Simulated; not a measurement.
# Cs4Pd2C4, PBEsol: a self-consistent calculation at fixed positions

Program: an electronic-structure code (development build), plane waves with its own PAW datasets. The cell is strained, with displaced atoms. It was generated, and needn't be a real material.

## Input

Lengths are in Å, energies in eV and positions fractional. Keys for the starting density, mixing and convergence are left out.

```yaml
crystal:
  lattice:
    - [2.78359, 4.840377, 0.014231]
    - [-2.81213, 4.856854, 0.003662]
    - [0.019913, 0.019463, 10.569787]
  atoms:
    - { symbol: Cs, position: [0.332107, 0.333302, 0.137652] }
    - { symbol: Cs, position: [0.333456, 0.335385, 0.637633] }
    - { symbol: Cs, position: [0.668841, 0.671522, 0.364243] }
    - { symbol: Cs, position: [0.672722, 0.668607, 0.864799] }
    - { symbol: Pd, position: [0.002681, 0.997797, 0.000325] }
    - { symbol: Pd, position: [0.002197, 0.001403, 0.498048] }
    - { symbol: C, position: [0.002551, 0.999112, 0.191942] }
    - { symbol: C, position: [0.00688, 0.993294, 0.690347] }
    - { symbol: C, position: [0.005055, 0.995832, 0.309314] }
    - { symbol: C, position: [0.005298, 0.000611, 0.807] }
kpoints:
  mp_grid: { grid: [4, 4, 2], shift: [0.0, 0.5, 0.5] }
magnetization:
  spin_polarized: false
scf:
  occupations: { method: cold, width: 0.0421 }
  lower_state_search: "off"
hamiltonian:
  pseudopotentials: { kind: paw }
  xc: pbesol
basis:
  ecutwfc: 420
```

## Result

- Free energy: -37142.5649 eV per cell, -3714.2565 eV per atom (its zero depends on the PAW datasets)
- Energy extrapolated to zero smearing: -37142.5649 eV per cell
- Valence electrons: 88
- k-points at the start of the run: 16
- Spin: not polarised

Electrons near each atom are the smooth valence density's integral over a sphere (radii in Å: Cs 1.40, Pd 1.40, C 1.06). The spheres may overlap, only waves up to 11 Å⁻¹ are summed, and the values aren't ionic charges.

| Atom | Electrons |
|---|---|
| Cs 1 | 6.69 |
| Cs 2 | 6.69 |
| Cs 3 | 6.69 |
| Cs 4 | 6.69 |
| Pd 5 | 17.50 |
| Pd 6 | 17.54 |
| C 7 | 4.30 |
| C 8 | 4.32 |
| C 9 | 4.32 |
| C 10 | 4.31 |

Long-wave Fourier components of the smooth valence density, as the integral over the cell of the density times exp(-iG·r), in electrons:

| h k l | d, Å | Re | Im |
|---|---|---|---|
| 0 0 1 | 10.570 | -0.07 | -0.26 |
| 0 0 2 | 5.285 | 17.5 | 0.32 |
| 0 1 0 | 4.859 | 32.7 | 0.47 |
| 1 1 0 | 4.848 | 32.1 | -0.28 |
| 1 0 0 | 4.834 | 32.8 | -0.76 |
| 0 1 -1 | 4.417 | -0.09 | 0.52 |
| 1 1 1 | 4.413 | -0.16 | 0.06 |
| 0 1 1 | 4.412 | -0.09 | -0.09 |
| 1 0 1 | 4.405 | 0.05 | -0.12 |
| 1 1 -1 | 4.401 | -0.15 | 0.35 |
| 1 0 -1 | 4.388 | -0.01 | 0.17 |
| 0 1 -2 | 3.579 | 33.3 | -0.31 |
| 1 1 2 | 3.579 | 33.2 | -0.57 |
| 1 0 2 | 3.576 | 5.18 | 0.41 |

This state isn't known to be the ground state.
